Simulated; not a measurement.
# ZnAl2Se4, a composed functional: a self-consistent calculation at fixed positions

Program: an electronic-structure code (development build), plane waves with its own PAW datasets. The cell is strained, with displaced atoms. It was generated, and needn't be a real material.

## Input

Lengths are in Å, energies in eV and positions fractional. Keys for the starting density, mixing and convergence are left out.

```yaml
crystal:
  lattice:
    - [-0.000692, 5.532323, -0.039462]
    - [5.608729, -0.000692, -0.040736]
    - [2.844362, 2.804897, -5.506313]
  atoms:
    - { symbol: Zn, position: [0.98165, 0.999949, 0.002957] }
    - { symbol: Al, position: [0.747013, 0.242278, 0.499098] }
    - { symbol: Se, position: [0.379992, 0.379847, 0.738246] }
    - { symbol: Se, position: [0.601433, 0.114969, 0.271974] }
    - { symbol: Se, position: [0.864785, 0.863832, 0.753372] }
    - { symbol: Se, position: [0.122688, 0.608832, 0.252217] }
    - { symbol: Al, position: [0.500766, 0.503342, 0.994527] }
kpoints:
  mp_grid: { grid: [4, 4, 4], shift: [0.0, 0.0, 0.0] }
magnetization:
  spin_polarized: false
scf:
  occupations: { method: fermi_dirac }
  lower_state_search: "off"
hamiltonian:
  pseudopotentials: { kind: paw }
  xc: { exchange: slater, correlation: lyp }
basis:
  ecutwfc: 420
```

## Result

- Free energy: -25598.9612 eV per cell, -3656.9945 eV per atom (its zero depends on the PAW datasets)
- Energy extrapolated to zero smearing: -25598.9612 eV per cell
- Valence electrons: 82
- k-points at the start of the run: 36
- Spin: not polarised

Electrons near each atom are the smooth valence density's integral over a sphere (radii in Å: Zn 1.40, Al 1.40, Se 1.40). The spheres may overlap, only waves up to 11 Å⁻¹ are summed, and the values aren't ionic charges.

| Atom | Electrons |
|---|---|
| Zn 1 | 11.34 |
| Al 2 | 2.35 |
| Se 3 | 15.10 |
| Se 4 | 15.11 |
| Se 5 | 15.16 |
| Se 6 | 15.13 |
| Al 7 | 2.31 |

Long-wave Fourier components of the smooth valence density, as its integral over the cell times exp(-iG·r), in electrons:

| h k l | d, Å | Re | Im |
|---|---|---|---|
| 0 0 1 | 5.465 | 7.62 | -0.07 |
| 0 1 1 | 5.020 | 7.00 | 2.83 |
| 1 0 1 | 4.965 | 8.61 | -0.47 |
| 0 1 0 | 4.960 | 7.43 | -0.90 |
| 1 0 0 | 4.908 | 6.49 | 2.16 |
| 1 -1 0 | 3.939 | 9.39 | 1.08 |
| 1 1 1 | 3.938 | 9.29 | 1.46 |
| 1 1 2 | 3.226 | 12.2 | -44.7 |
| 1 -1 -1 | 3.196 | 10.8 | -43.9 |
| 1 -1 1 | 3.196 | 11.1 | 46.1 |
| 1 1 0 | 3.164 | 5.24 | 45.7 |
| 0 1 2 | 3.076 | 9.68 | 2.02 |
| 1 0 2 | 3.063 | 6.23 | 0.85 |
| 0 1 -1 | 3.035 | 8.78 | 2.59 |

This state isn't known to be the ground state.
